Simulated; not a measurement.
# BePd, a composed functional: a self-consistent calculation at fixed positions

Program: an electronic-structure code (development build), plane waves with its own PAW datasets. The cell is a slab in vacuum. It was generated, and needn't be a real material.

## Input

Lengths are in Å, energies in eV and positions fractional. Keys for the starting density, mixing and convergence are left out.

```yaml
crystal:
  lattice:
    - [2.72361, 0.0, 0.0]
    - [-0.144621, 2.72024, 0.0]
    - [0.0, 0.0, 18.18468132]
  atoms:
    - { symbol: Be, position: [0.052307, 0.136766, 0.53257361] }
    - { symbol: Pd, position: [0.466089, 0.505094, 0.46742639] }
kpoints:
  mp_grid: { grid: [7, 7, 1], shift: [0.0, 0.0, 0.0] }
magnetization:
  spin_polarized: false
scf:
  occupations: { method: methfessel_paxton, width: 0.0167 }
  lower_state_search: "off"
hamiltonian:
  pseudopotentials: { kind: paw }
  xc: { exchange: r2scan, correlation: pbe }
efield:
  axis: 3
  dipole_correction: true
basis:
  ecutwfc: 500
```

## Result

- Free energy: -7077.3394 eV per cell, -3538.6697 eV per atom (its zero depends on the PAW datasets)
- Energy extrapolated to zero smearing: -7077.3394 eV per cell
- Valence electrons: 20
- k-points at the start of the run: 25
- Spin: not polarised

Electrons near each atom are the smooth valence density's integral over a sphere (radii in Å: Be 1.31, Pd 1.40). The spheres may overlap, only waves up to 11 Å⁻¹ are summed, and the values aren't ionic charges.

| Atom | Electrons |
|---|---|
| Be 1 | 2.56 |
| Pd 2 | 17.57 |

Long-wave Fourier components of the smooth valence density, as its integral over the cell times exp(-iG·r), in electrons:

| h k l | d, Å | Re | Im |
|---|---|---|---|
| 0 0 1 | 18.185 | -19.3 | -3.23 |
| 0 0 2 | 9.092 | 17.3 | 6.13 |
| 0 0 3 | 6.062 | -14.4 | -8.42 |
| 0 0 4 | 4.546 | 11.0 | 9.93 |
| 0 0 5 | 3.637 | -7.58 | -10.6 |
| 0 0 6 | 3.031 | 4.43 | 10.5 |
| 0 1 0 | 2.720 | -10.5 | 0.04 |
| 1 0 0 | 2.720 | -10.2 | -2.42 |
| 0 1 1 | 2.690 | 10.3 | 2.08 |
| 0 1 -1 | 2.690 | 10.1 | -2.16 |
| 1 0 1 | 2.690 | 9.41 | 4.42 |
| 1 0 -1 | 2.690 | 10.3 | 0.27 |
| 0 1 2 | 2.606 | -9.44 | -4.00 |
| 0 1 -2 | 2.606 | -9.16 | 4.07 |

This state isn't known to be the ground state.
